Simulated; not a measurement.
# LuNi5, PBE: a self-consistent calculation at fixed positions

Program: an electronic-structure code (development build), plane waves with its own PAW datasets. The cell is a known structure type with other elements put in, then strained and with its atoms displaced. It was generated, and needn't be a real material.

## Input

Lengths are in Å, energies in eV and positions fractional. Keys for the starting density, mixing and convergence are left out.

```yaml
crystal:
  lattice:
    - [-0.056747, 3.259183, 3.356724]
    - [3.371344, -0.015898, 3.315875]
    - [3.367967, 3.214957, -0.012521]
  atoms:
    - { symbol: Lu, position: [0.947632, 0.987994, 0.050971] }
    - { symbol: Ni, position: [0.226629, 0.190382, 0.303623] }
    - { symbol: Ni, position: [0.669664, 0.609395, 0.60636] }
    - { symbol: Ni, position: [0.137702, 0.656777, 0.549293] }
    - { symbol: Ni, position: [0.589815, 0.576636, 0.140382] }
    - { symbol: Ni, position: [0.578932, 0.166424, 0.614883] }
kpoints:
  mp_grid: { grid: [5, 5, 5], shift: [0.0, 0.5, 0.5] }
magnetization:
  spin_polarized: false
scf:
  occupations: { method: fermi_dirac }
  lower_state_search: "off"
hamiltonian:
  pseudopotentials: { kind: paw }
  xc: pbe
basis:
  ecutwfc: 420
```

## Result

- Free energy: -43930.4545 eV per cell, -7321.7424 eV per atom (its zero depends on the PAW datasets)
- Energy extrapolated to zero smearing: -43930.3151 eV per cell
- Valence electrons: 115
- k-points at the start of the run: 63
- Spin: not polarised

Electrons near each atom are the smooth valence density's integral over a sphere (radii in Å: Lu 1.40, Ni 1.38). The spheres may overlap, only waves up to 11 Å⁻¹ are summed, and the values aren't ionic charges.

| Atom | Electrons |
|---|---|
| Lu 1 | 23.35 |
| Ni 2 | 17.65 |
| Ni 3 | 18.24 |
| Ni 4 | 18.41 |
| Ni 5 | 18.41 |
| Ni 6 | 18.27 |

Long-wave Fourier components of the smooth valence density, as its integral over the cell times exp(-iG·r), in electrons:

| h k l | d, Å | Re | Im |
|---|---|---|---|
| 1 0 0 | 3.896 | -2.76 | 8.41 |
| 0 1 0 | 3.833 | -0.75 | 3.49 |
| 0 0 1 | 3.826 | -14.3 | -8.15 |
| 1 1 1 | 3.809 | 4.78 | -11.8 |
| 0 1 1 | 3.397 | 10.4 | -4.75 |
| 1 1 0 | 3.342 | 12.5 | 1.67 |
| 1 0 1 | 3.244 | -0.51 | 2.67 |
| 1 0 -1 | 2.401 | 23.5 | 15.1 |
| 1 -1 0 | 2.368 | 26.7 | -12.0 |
| 1 2 1 | 2.364 | 21.6 | 18.1 |
| 2 1 1 | 2.338 | 21.9 | 23.8 |
| 1 1 2 | 2.326 | 23.5 | -0.42 |
| 0 1 -1 | 2.318 | 21.0 | 4.80 |
| 1 -1 -1 | 2.058 | 19.8 | 36.9 |

This state isn't known to be the ground state.
